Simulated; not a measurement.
# GaAs, a composed functional: a self-consistent calculation at fixed positions

Program: an electronic-structure code (development build), plane waves with its own PAW datasets. The cell is strained, with displaced atoms. It was generated, and needn't be a real material.

## Input

Lengths are in Å, energies in eV and positions fractional. Keys for the starting density, mixing and convergence are left out.

```yaml
crystal:
  lattice:
    - [0.011499, 2.885329, 2.892343]
    - [2.895078, -0.005955, 2.909797]
    - [2.873758, 2.881463, 0.015366]
  atoms:
    - { symbol: Ga, position: [0.997382, 0.994928, 0.986526] }
    - { symbol: As, position: [0.244342, 0.238689, 0.246526] }
kpoints:
  mp_grid: { grid: [5, 5, 5], shift: [0.5, 0.5, 0.5] }
magnetization:
  spin_polarized: false
scf:
  occupations: { method: gaussian, width: 0.0764 }
  lower_state_search: "off"
hamiltonian:
  pseudopotentials: { kind: paw }
  xc:
    exchange: { pbe: { weight: 1.0, kappa: 1.077, mu: 0.1746 } }
    correlation: lda
basis:
  ecutwfc: 420
```

## Result

- Free energy: -8671.8372 eV per cell, -4335.9186 eV per atom (its zero depends on the PAW datasets)
- Energy extrapolated to zero smearing: -8671.8372 eV per cell
- Valence electrons: 28
- k-points at the start of the run: 63
- Spin: not polarised

Electrons near each atom are the smooth valence density's integral over a sphere (radii in Å: Ga 1.40, As 1.40). The spheres may overlap, only waves up to 11 Å⁻¹ are summed, and the values aren't ionic charges.

| Atom | Electrons |
|---|---|
| Ga 1 | 12.06 |
| As 2 | 14.17 |

Long-wave Fourier components of the smooth valence density, as its integral over the cell times exp(-iG·r), in electrons:

| h k l | d, Å | Re | Im |
|---|---|---|---|
| 0 1 0 | 3.350 | 10.4 | -10.5 |
| 1 1 1 | 3.341 | 8.13 | 12.0 |
| 1 0 0 | 3.323 | 9.95 | -10.6 |
| 0 0 1 | 3.317 | 9.77 | -9.97 |
| 1 1 0 | 2.893 | -0.91 | -0.62 |
| 1 0 1 | 2.886 | -0.98 | 0.33 |
| 0 1 1 | 2.878 | -0.96 | 0.12 |
| 1 2 1 | 2.052 | 14.2 | 2.61 |
| 0 1 -1 | 2.044 | 14.3 | -0.02 |
| 2 1 1 | 2.043 | 14.2 | 2.24 |
| 1 -1 0 | 2.042 | 14.3 | -0.36 |
| 1 1 2 | 2.035 | 14.0 | 2.61 |
| 1 0 -1 | 2.029 | 14.2 | -0.38 |
| 1 2 0 | 1.750 | 5.07 | 6.50 |

This state isn't known to be the ground state.
